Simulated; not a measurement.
# Si4Ag4Sr2, PBE: a self-consistent calculation at fixed positions

Program: an electronic-structure code (development build), plane waves with its own PAW datasets. The cell is a slab in vacuum. It was generated, and needn't be a real material.

## Input

Lengths are in Å, energies in eV and positions fractional. Keys for the starting density, mixing and convergence are left out.

```yaml
crystal:
  lattice:
    - [6.270836, 0.0, 0.0]
    - [0.160887, 6.138028, 0.0]
    - [0.0, 0.0, 20.91316585]
  atoms:
    - { symbol: Si, position: [0.76149, 0.02712, 0.46464144] }
    - { symbol: Si, position: [0.260139, 0.75649, 0.59355747] }
    - { symbol: Si, position: [0.732337, 0.698078, 0.40644253] }
    - { symbol: Si, position: [0.272009, 0.430761, 0.53492728] }
    - { symbol: Ag, position: [0.501808, 0.384295, 0.44354879] }
    - { symbol: Ag, position: [0.014229, 0.111199, 0.57213838] }
    - { symbol: Ag, position: [0.996878, 0.379799, 0.42972568] }
    - { symbol: Ag, position: [0.529229, 0.086645, 0.56848954] }
    - { symbol: Sr, position: [0.242455, 0.864853, 0.43576871] }
    - { symbol: Sr, position: [0.770375, 0.593923, 0.55942755] }
kpoints:
  mp_grid: { grid: [3, 3, 1], shift: [0.0, 0.5, 0.0] }
magnetization:
  spin_polarized: false
scf:
  occupations: { method: fermi_dirac, width: 0.0366 }
  lower_state_search: "off"
hamiltonian:
  pseudopotentials: { kind: paw }
  xc: pbe
efield:
  axis: 3
  dipole_correction: true
basis:
  ecutwfc: 420
```

## Result

- Free energy: -39992.8089 eV per cell, -3999.2809 eV per atom (its zero depends on the PAW datasets)
- Energy extrapolated to zero smearing: -39992.7977 eV per cell
- Valence electrons: 112
- k-points at the start of the run: 5
- Spin: not polarised

Electrons near each atom are the smooth valence density's integral over a sphere (radii in Å: Si 1.40, Ag 1.40, Sr 1.40). The spheres may overlap, only waves up to 11 Å⁻¹ are summed, and the values aren't ionic charges.

| Atom | Electrons |
|---|---|
| Si 1 | 3.21 |
| Si 2 | 3.13 |
| Si 3 | 3.21 |
| Si 4 | 3.34 |
| Ag 5 | 18.15 |
| Ag 6 | 18.01 |
| Ag 7 | 18.03 |
| Ag 8 | 18.03 |
| Sr 9 | 8.00 |
| Sr 10 | 8.02 |

Long-wave Fourier components of the smooth valence density, as its integral over the cell times exp(-iG·r), in electrons:

| h k l | d, Å | Re | Im |
|---|---|---|---|
| 0 0 1 | 20.913 | -101 | 1.24 |
| 0 0 2 | 10.457 | 71.1 | -1.82 |
| 0 0 3 | 6.971 | -31.7 | 1.33 |
| 1 0 0 | 6.269 | 0.87 | 2.12 |
| 0 1 0 | 6.138 | 0.51 | -28.3 |
| 1 0 1 | 6.005 | -1.59 | -2.77 |
| 1 0 -1 | 6.005 | 1.36 | -1.25 |
| 0 1 1 | 5.890 | 0.30 | 42.7 |
| 0 1 -1 | 5.890 | -0.37 | 9.72 |
| 1 0 2 | 5.377 | 1.57 | 2.79 |
| 1 0 -2 | 5.377 | -5.33 | 0.57 |
| 0 1 2 | 5.293 | -1.55 | -49.1 |
| 0 1 -2 | 5.293 | -0.91 | 9.05 |
| 0 0 4 | 5.228 | -6.95 | 0.20 |

This state isn't known to be the ground state.
